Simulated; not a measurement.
# K2Co2Sc2S6, a composed functional: a self-consistent calculation at fixed positions

Program: an electronic-structure code (development build), plane waves with its own PAW datasets. The cell is a known structure type with other elements put in, then strained and with its atoms displaced. It was generated, and needn't be a real material.

## Input

Lengths are in Å, energies in eV and positions fractional. Keys for the starting density, mixing and convergence are left out.

```yaml
crystal:
  lattice:
    - [3.995633, 0.013879, 0.035461]
    - [1.973892, -6.625959, -0.048962]
    - [-0.091085, -0.099374, -10.10644]
  atoms:
    - { symbol: K, position: [0.713841, 0.51658, 0.748736] }
    - { symbol: K, position: [0.271734, 0.504692, 0.230869] }
    - { symbol: Co, position: [0.44677, 0.109247, 0.776337] }
    - { symbol: Co, position: [0.556415, 0.908652, 0.242464] }
    - { symbol: Sc, position: [0.063452, 0.982338, 0.005214] }
    - { symbol: Sc, position: [0.997988, 0.960643, 0.501546] }
    - { symbol: S, position: [0.060081, 0.878472, 0.759334] }
    - { symbol: S, position: [0.904613, 0.118849, 0.2613] }
    - { symbol: S, position: [0.389006, 0.242454, 0.946616] }
    - { symbol: S, position: [0.632264, 0.75074, 0.457468] }
    - { symbol: S, position: [0.669598, 0.752897, 0.006277] }
    - { symbol: S, position: [0.366237, 0.246623, 0.541301] }
kpoints:
  mp_grid: { grid: [5, 3, 2], shift: [0.5, 0.0, 0.0] }
magnetization:
  spin_polarized: false
scf:
  occupations: { method: fermi_dirac }
  lower_state_search: "off"
hamiltonian:
  pseudopotentials: { kind: paw }
  xc:
    exchange: { pbe: { weight: 1.0, kappa: 1.104, mu: 0.1011 } }
    correlation: { pbe: { weight: 1.0, beta: 0.0421 } }
basis:
  ecutwfc: 420
```

## Result

- Free energy: -22701.7576 eV per cell, -1891.8131 eV per atom (its zero depends on the PAW datasets)
- Energy extrapolated to zero smearing: -22701.5083 eV per cell
- Valence electrons: 110
- k-points at the start of the run: 16
- Spin: not polarised

Electrons near each atom are the smooth valence density's integral over a sphere (radii in Å: K 1.40, Co 1.39, Sc 1.40, S 1.32). The spheres may overlap, only waves up to 11 Å⁻¹ are summed, and the values aren't ionic charges.

| Atom | Electrons |
|---|---|
| K 1 | 7.84 |
| K 2 | 7.82 |
| Co 3 | 16.78 |
| Co 4 | 16.38 |
| Sc 5 | 9.61 |
| Sc 6 | 9.57 |
| S 7 | 5.27 |
| S 8 | 5.27 |
| S 9 | 5.59 |
| S 10 | 5.36 |
| S 11 | 5.30 |
| S 12 | 5.15 |

Long-wave Fourier components of the smooth valence density, as its integral over the cell times exp(-iG·r), in electrons:

| h k l | d, Å | Re | Im |
|---|---|---|---|
| 0 0 1 | 10.104 | 4.39 | 1.22 |
| 0 1 0 | 6.632 | 36.7 | 2.99 |
| 0 1 1 | 5.595 | 17.3 | -3.01 |
| 0 1 -1 | 5.495 | -13.0 | -0.23 |
| 0 0 2 | 5.052 | -18.7 | 4.66 |
| 0 1 2 | 4.058 | 2.64 | 7.75 |
| 0 1 -2 | 3.981 | -2.71 | -0.70 |
| 1 0 0 | 3.833 | -17.2 | -1.04 |
| 1 1 0 | 3.818 | -14.8 | 3.20 |
| 1 0 -1 | 3.611 | -6.10 | -2.44 |
| 1 1 -1 | 3.585 | -2.96 | -1.07 |
| 1 1 1 | 3.558 | -2.99 | -2.12 |
| 1 0 1 | 3.557 | -0.10 | -4.42 |
| 0 0 3 | 3.368 | -9.61 | 2.83 |

This state isn't known to be the ground state.
